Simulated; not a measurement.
# K2Au2F12, PBE: a self-consistent calculation at fixed positions

Program: an electronic-structure code (development build), plane waves with its own PAW datasets. The cell is a slab in vacuum. It was generated, and needn't be a real material.

## Input

Lengths are in Å, energies in eV and positions fractional. Keys for the starting density, mixing and convergence are left out.

```yaml
crystal:
  lattice:
    - [5.045626, 0.0, 0.0]
    - [-0.69321, 4.992143, 0.0]
    - [0.0, 0.0, 21.15106]
  atoms:
    - { symbol: K, position: [0.442184, 0.454725, 0.079147] }
    - { symbol: K, position: [0.255039, 0.27679, 0.303746] }
    - { symbol: Au, position: [0.859542, 0.872074, 0.189868] }
    - { symbol: Au, position: [0.693186, 0.727198, 0.423807] }
    - { symbol: F, position: [0.123215, 0.164016, 0.190962] }
    - { symbol: F, position: [0.010673, 0.972197, 0.417597] }
    - { symbol: F, position: [0.946318, 0.265448, 0.029696] }
    - { symbol: F, position: [0.783517, 0.122125, 0.255798] }
    - { symbol: F, position: [0.261287, 0.895596, 0.026984] }
    - { symbol: F, position: [0.085889, 0.763843, 0.259024] }
    - { symbol: F, position: [0.972253, 0.636084, 0.133444] }
    - { symbol: F, position: [0.780894, 0.445381, 0.359617] }
    - { symbol: F, position: [0.58737, 0.591428, 0.210611] }
    - { symbol: F, position: [0.38963, 0.423959, 0.438714] }
    - { symbol: F, position: [0.644041, 0.977914, 0.136038] }
    - { symbol: F, position: [0.450509, 0.801803, 0.366929] }
kpoints:
  mp_grid: { grid: [4, 4, 1], shift: [0.5, 0.0, 0.0] }
magnetization:
  spin_polarized: false
scf:
  occupations: { method: fermi_dirac }
  lower_state_search: "off"
hamiltonian:
  pseudopotentials: { kind: paw }
  xc: pbe
basis:
  ecutwfc: 420
```

## Result

- Free energy: -39057.9420 eV per cell, -2441.1214 eV per atom (its zero depends on the PAW datasets)
- Energy extrapolated to zero smearing: -39057.7043 eV per cell
- Valence electrons: 140
- k-points at the start of the run: 8
- Spin: not polarised

Electrons near each atom are the smooth valence density's integral over a sphere (radii in Å: K 1.40, Au 1.40, F 0.96). The spheres may overlap, only waves up to 11 Å⁻¹ are summed, and the values aren't ionic charges.

| Atom | Electrons |
|---|---|
| K 1 | 7.79 |
| K 2 | 7.83 |
| Au 3 | 19.41 |
| Au 4 | 18.21 |
| F 5 | 6.74 |
| F 6 | 6.65 |
| F 7 | 6.41 |
| F 8 | 6.67 |
| F 9 | 6.41 |
| F 10 | 6.66 |
| F 11 | 6.72 |
| F 12 | 6.60 |
| F 13 | 6.70 |
| F 14 | 6.59 |
| F 15 | 6.86 |
| F 16 | 6.72 |

Long-wave Fourier components of the smooth valence density, as its integral over the cell times exp(-iG·r), in electrons:

| h k l | d, Å | Re | Im |
|---|---|---|---|
| 0 0 1 | 21.151 | 0.14 | -95.3 |
| 0 0 2 | 10.575 | -11.9 | -0.02 |
| 0 0 3 | 7.050 | -9.84 | -26.4 |
| 0 0 4 | 5.288 | -6.77 | 29.4 |
| 1 0 0 | 4.998 | 8.23 | 20.1 |
| 0 1 0 | 4.992 | 6.85 | 22.5 |
| 1 0 1 | 4.864 | 29.5 | -17.2 |
| 1 0 -1 | 4.864 | -5.18 | 1.83 |
| 0 1 1 | 4.859 | 24.0 | -17.2 |
| 0 1 -1 | 4.859 | -7.69 | -1.86 |
| 1 0 2 | 4.519 | -12.4 | -20.3 |
| 1 0 -2 | 4.519 | -13.9 | 4.40 |
| 0 1 2 | 4.514 | -12.9 | -9.95 |
| 0 1 -2 | 4.514 | -7.37 | 8.50 |

This state isn't known to be the ground state.
